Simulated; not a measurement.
# Be2F2, a composed functional: a self-consistent calculation at fixed positions

Program: an electronic-structure code (development build), plane waves with its own PAW datasets. The cell is a known structure type with other elements put in, at an estimated volume. It was generated, and needn't be a real material.

## Input

Lengths are in Å, energies in eV and positions fractional. Keys for the starting density, mixing and convergence are left out.

```yaml
crystal:
  lattice:
    - [1.442269, 2.49808, 0.0]
    - [-1.442269, 2.49808, 0.0]
    - [0.0, 0.0, 4.680318]
  atoms:
    - { symbol: Be, position: [0.33333, 0.33334, 0.0] }
    - { symbol: Be, position: [0.66666, 0.66667, 0.5] }
    - { symbol: F, position: [0.33333, 0.33334, 0.3799] }
    - { symbol: F, position: [0.66666, 0.66667, 0.8799] }
kpoints:
  mp_grid: { grid: [5, 5, 2], shift: [0, 0, 0] }
magnetization:
  spin_polarized: false
scf:
  occupations: { method: fermi_dirac }
hamiltonian:
  pseudopotentials: { kind: paw }
  xc: { exchange: pbesol, correlation: pbesol, exx: { coeff: 0.279 } }
basis:
  ecutwfc: 420
```

## Result

The hybrid ran on the mesh above. Its free energy and density were then corrected to a 7×7×4 mesh, by adding the change that a PBEsol run showed between the two meshes.

- Free energy: -1785.4453 eV per cell, -446.3613 eV per atom (its zero depends on the PAW datasets)
- Valence electrons: 18
- k-points at the start of the run: 10
- Spin: not polarised

Electrons near each atom are the smooth valence density's integral over a sphere (radii in Å: Be 1.31, F 0.96). The spheres may overlap, only waves up to 11 Å⁻¹ are summed, and the values aren't ionic charges.

| Atom | Electrons |
|---|---|
| Be 1 | 2.90 |
| Be 2 | 2.90 |
| F 3 | 6.83 |
| F 4 | 6.83 |

Long-wave Fourier components of the smooth valence density, as its integral over the cell times exp(-iG·r), in electrons:

| h k l | d, Å | Re | Im |
|---|---|---|---|
| 0 1 0 | 2.498 | -4.95 | 0.00 |
| 1 0 0 | 2.498 | -4.95 | 0.00 |
| 1 1 0 | 2.498 | -4.95 | 0.00 |
| 0 0 2 | 2.340 | 0.85 | 9.07 |
| 0 1 1 | 2.204 | -5.18 | 5.35 |
| 0 1 -1 | 2.204 | 5.18 | 5.35 |
| 1 0 1 | 2.204 | -5.18 | 5.35 |
| 1 0 -1 | 2.204 | 5.18 | 5.35 |
| 1 1 1 | 2.204 | 5.18 | -5.35 |
| 1 1 -1 | 2.204 | -5.18 | -5.35 |
| 0 1 2 | 1.708 | -0.18 | -3.29 |
| 0 1 -2 | 1.708 | -0.18 | 3.29 |
| 1 0 2 | 1.708 | -0.18 | -3.29 |
| 1 0 -2 | 1.708 | -0.18 | 3.29 |

This state isn't known to be the ground state.
